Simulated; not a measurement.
# Pb4Te4Pd6, PBE: a self-consistent calculation at fixed positions

Program: an electronic-structure code (development build), plane waves with its own PAW datasets. The cell is disordered. It was generated, and needn't be a real material.

## Input

Lengths are in Å, energies in eV and positions fractional. Keys for the starting density, mixing and convergence are left out.

```yaml
crystal:
  lattice:
    - [6.75568, 0.152164, -0.519809]
    - [-1.289635, 7.228236, -0.289708]
    - [-0.68155, 1.639893, 7.038147]
  atoms:
    - { symbol: Pb, position: [0.754544, 0.657017, 0.086862] }
    - { symbol: Pb, position: [0.410063, 0.543716, 0.797746] }
    - { symbol: Pb, position: [0.129821, 0.486584, 0.090821] }
    - { symbol: Pb, position: [0.793065, 0.799399, 0.454913] }
    - { symbol: Te, position: [0.489904, 0.443402, 0.421382] }
    - { symbol: Te, position: [0.570011, 0.945472, 0.786146] }
    - { symbol: Te, position: [0.04599, 0.832492, 0.819674] }
    - { symbol: Te, position: [0.086959, 0.534161, 0.473997] }
    - { symbol: Pd, position: [0.415407, 0.808285, 0.187996] }
    - { symbol: Pd, position: [0.742794, 0.166234, 0.098327] }
    - { symbol: Pd, position: [0.152506, 0.098391, 0.074034] }
    - { symbol: Pd, position: [0.813167, 0.45909, 0.758856] }
    - { symbol: Pd, position: [0.802709, 0.191655, 0.506269] }
    - { symbol: Pd, position: [0.235907, 0.930726, 0.47559] }
kpoints:
  mp_grid: { grid: [3, 3, 3], shift: [0.0, 0.5, 0.0] }
magnetization:
  spin_polarized: false
scf:
  occupations: { method: fermi_dirac }
  lower_state_search: "off"
hamiltonian:
  pseudopotentials: { kind: paw }
  xc: pbe
basis:
  ecutwfc: 420
```

## Result

- Free energy: -117378.8539 eV per cell, -8384.2038 eV per atom (its zero depends on the PAW datasets)
- Energy extrapolated to zero smearing: -117378.7217 eV per cell
- Valence electrons: 228
- k-points at the start of the run: 14
- Spin: not polarised

Electrons near each atom are the smooth valence density's integral over a sphere (radii in Å: Pb 1.40, Te 1.40, Pd 1.40). The spheres may overlap, only waves up to 11 Å⁻¹ are summed, and the values aren't ionic charges.

| Atom | Electrons |
|---|---|
| Pb 1 | 12.11 |
| Pb 2 | 12.06 |
| Pb 3 | 12.12 |
| Pb 4 | 12.09 |
| Te 5 | 14.07 |
| Te 6 | 14.03 |
| Te 7 | 14.09 |
| Te 8 | 14.13 |
| Pd 9 | 17.14 |
| Pd 10 | 16.98 |
| Pd 11 | 17.04 |
| Pd 12 | 17.18 |
| Pd 13 | 17.07 |
| Pd 14 | 17.09 |

Long-wave Fourier components of the smooth valence density, as its integral over the cell times exp(-iG·r), in electrons:

| h k l | d, Å | Re | Im |
|---|---|---|---|
| 0 1 0 | 7.146 | -1.02 | 18.2 |
| 0 0 1 | 7.044 | -2.14 | -4.69 |
| 1 0 0 | 6.638 | 8.04 | 11.1 |
| 0 1 1 | 5.542 | 2.68 | -9.23 |
| 1 0 -1 | 5.200 | 15.2 | -7.41 |
| 1 -1 0 | 5.187 | -23.3 | 2.65 |
| 1 -1 -1 | 4.752 | -7.61 | 11.7 |
| 0 1 -1 | 4.617 | 11.9 | 7.55 |
| 1 1 0 | 4.593 | 18.7 | -15.0 |
| 1 0 1 | 4.531 | -13.8 | 2.75 |
| 1 1 1 | 3.885 | -20.6 | -11.9 |
| 1 1 -1 | 3.811 | -5.31 | -12.1 |
| 1 -1 1 | 3.770 | 20.9 | 4.05 |
| 0 2 0 | 3.573 | 24.3 | 5.03 |

This state isn't known to be the ground state.
